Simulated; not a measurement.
# PtN6, r2SCAN: a self-consistent calculation at fixed positions

Program: an electronic-structure code (development build), plane waves with its own PAW datasets. The system is an isolated atom, molecule or cluster in a periodic box.

## Input

Lengths are in Å, energies in eV and positions fractional. Keys for the starting density, mixing and convergence are left out.

```yaml
crystal:
  lattice:
    - [14.97147, 0.0, 0.0]
    - [0.0, 14.978156, 0.0]
    - [0.0, 0.0, 15.046062]
  atoms:
    - { symbol: Pt, position: [0.506241467, 0.509327106, 0.505327802] }
    - { symbol: "N", position: [0.510167681, 0.506985144, 0.614753806] }
    - { symbol: "N", position: [0.509911249, 0.613007231, 0.492229738] }
    - { symbol: "N", position: [0.489495142, 0.491511621, 0.385246194] }
    - { symbol: "N", position: [0.487748588, 0.386992769, 0.499159868] }
    - { symbol: "N", position: [0.387165601, 0.521436782, 0.51516835] }
    - { symbol: "N", position: [0.612834399, 0.488266492, 0.487234295] }
kpoints:
  mp_grid: { grid: [1, 1, 1], shift: [0.0, 0.0, 0.0] }
magnetization:
  spin_polarized: false
scf:
  occupations: { method: fermi_dirac }
  lower_state_search: "off"
hamiltonian:
  pseudopotentials: { kind: paw }
  xc: r2scan
basis:
  ecutwfc: 500
```

## Result

- Free energy: -14811.0674 eV per cell, -2115.8668 eV per atom (its zero depends on the PAW datasets)
- Energy extrapolated to zero smearing: -14810.8648 eV per cell
- Valence electrons: 48
- k-points at the start of the run: 1
- Spin: not polarised

Electrons near each atom are the smooth valence density's integral over a sphere (radii in Å: Pt 1.40, N 1.02). The spheres may overlap, only waves up to 11 Å⁻¹ are summed, and the values aren't ionic charges.

| Atom | Electrons |
|---|---|
| Pt 1 | 20.71 |
| N 2 | 4.96 |
| N 3 | 5.25 |
| N 4 | 4.51 |
| N 5 | 4.49 |
| N 6 | 4.59 |
| N 7 | 4.96 |

Long-wave Fourier components of the smooth valence density, as its integral over the cell times exp(-iG·r), in electrons:

| h k l | d, Å | Re | Im |
|---|---|---|---|
| 0 0 1 | 15.046 | -44.4 | 0.34 |
| 0 1 0 | 14.978 | -44.5 | 1.19 |
| 1 0 0 | 14.972 | -44.5 | 0.54 |
| 0 1 1 | 10.615 | 40.7 | -1.60 |
| 0 1 -1 | 10.615 | 41.4 | -0.78 |
| 1 0 1 | 10.613 | 41.3 | -0.86 |
| 1 0 -1 | 10.613 | 41.0 | -0.22 |
| 1 1 0 | 10.589 | 41.3 | -1.68 |
| 1 -1 0 | 10.589 | 41.0 | 0.54 |
| 1 1 1 | 8.659 | -37.9 | 2.11 |
| 1 1 -1 | 8.659 | -38.2 | 1.25 |
| 1 -1 1 | 8.659 | -38.1 | -0.18 |
| 1 -1 -1 | 8.659 | -37.2 | -0.90 |
| 0 0 2 | 7.523 | 35.7 | -0.62 |

This state isn't known to be the ground state.
